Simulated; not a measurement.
# S2Na2O4H8, a composed functional: a self-consistent calculation at fixed positions

Program: an electronic-structure code (development build), plane waves with its own PAW datasets. The cell is a known structure type with other elements put in, at an estimated volume. It was generated, and needn't be a real material.

## Input

Lengths are in Å, energies in eV and positions fractional. Keys for the starting density, mixing and convergence are left out.

```yaml
crystal:
  lattice:
    - [5.492143, 0.0, 0.0]
    - [-2.734058, 5.947007, 0.0]
    - [-0.957395, -2.850805, 5.831781]
  atoms:
    - { symbol: S, position: [0.13488, 0.877, 0.22314] }
    - { symbol: S, position: [0.86512, 0.123, 0.77686] }
    - { symbol: Na, position: [0.81825, 0.64198, 0.48136] }
    - { symbol: Na, position: [0.18175, 0.35802, 0.51864] }
    - { symbol: O, position: [0.38251, 0.51221, 0.2879] }
    - { symbol: O, position: [0.61749, 0.48779, 0.7121] }
    - { symbol: O, position: [0.21524, 0.7204, 0.71123] }
    - { symbol: O, position: [0.78476, 0.2796, 0.28877] }
    - { symbol: H, position: [0.382028, 0.848174, 0.733314] }
    - { symbol: H, position: [0.617972, 0.151826, 0.266686] }
    - { symbol: H, position: [0.210063, 0.74433, 0.852573] }
    - { symbol: H, position: [0.789937, 0.25567, 0.147427] }
    - { symbol: H, position: [0.274529, 0.378016, 0.152909] }
    - { symbol: H, position: [0.725471, 0.621984, 0.847091] }
    - { symbol: H, position: [0.34703, 0.632456, 0.283509] }
    - { symbol: H, position: [0.65297, 0.367544, 0.716491] }
kpoints:
  mp_grid: { grid: [4, 4, 3], shift: [0.0, 0.5, 0.0] }
magnetization:
  spin_polarized: false
scf:
  occupations: { method: gaussian, width: 0.1482 }
  lower_state_search: "off"
hamiltonian:
  pseudopotentials: { kind: paw }
  xc: { exchange: { b88: 0.17, rpbe: 0.83 }, correlation: pbesol }
basis:
  ecutwfc: 420
```

## Result

- Free energy: -7209.2704 eV per cell, -450.5794 eV per atom (its zero depends on the PAW datasets)
- Energy extrapolated to zero smearing: -7209.1948 eV per cell
- Valence electrons: 62
- k-points at the start of the run: 24
- Spin: not polarised

Electrons near each atom are the smooth valence density's integral over a sphere (radii in Å: S 1.32, Na 1.40, O 0.95, H 0.66). The spheres may overlap, only waves up to 11 Å⁻¹ are summed, and the values aren't ionic charges.

| Atom | Electrons |
|---|---|
| S 1 | 5.04 |
| S 2 | 5.04 |
| Na 3 | 8.59 |
| Na 4 | 8.59 |
| O 5 | 6.18 |
| O 6 | 6.18 |
| O 7 | 6.19 |
| O 8 | 6.19 |
| H 9 | 1.27 |
| H 10 | 1.27 |
| H 11 | 1.27 |
| H 12 | 1.27 |
| H 13 | 1.27 |
| H 14 | 1.27 |
| H 15 | 1.27 |
| H 16 | 1.27 |

Long-wave Fourier components of the smooth valence density, as its integral over the cell times exp(-iG·r), in electrons:

| h k l | d, Å | Re | Im |
|---|---|---|---|
| 0 0 1 | 5.832 | -18.5 | 0.00 |
| 0 1 0 | 5.343 | -17.7 | 0.00 |
| 0 1 -1 | 5.253 | 17.6 | 0.00 |
| 1 -1 0 | 4.974 | 1.13 | 0.00 |
| 1 0 0 | 4.705 | 4.85 | 0.00 |
| 1 0 -1 | 4.459 | -2.09 | 0.00 |
| 1 -1 1 | 3.895 | -5.28 | 0.00 |
| 1 -1 -1 | 3.683 | -6.38 | 0.00 |
| 0 1 1 | 3.286 | 7.10 | 0.00 |
| 0 1 -2 | 3.223 | -3.23 | 0.00 |
| 1 1 -1 | 3.212 | 7.53 | 0.00 |
| 1 0 1 | 3.180 | -3.72 | 0.00 |
| 1 -2 1 | 3.115 | -8.91 | 0.00 |
| 1 -2 0 | 3.076 | -22.4 | 0.00 |

This state isn't known to be the ground state.
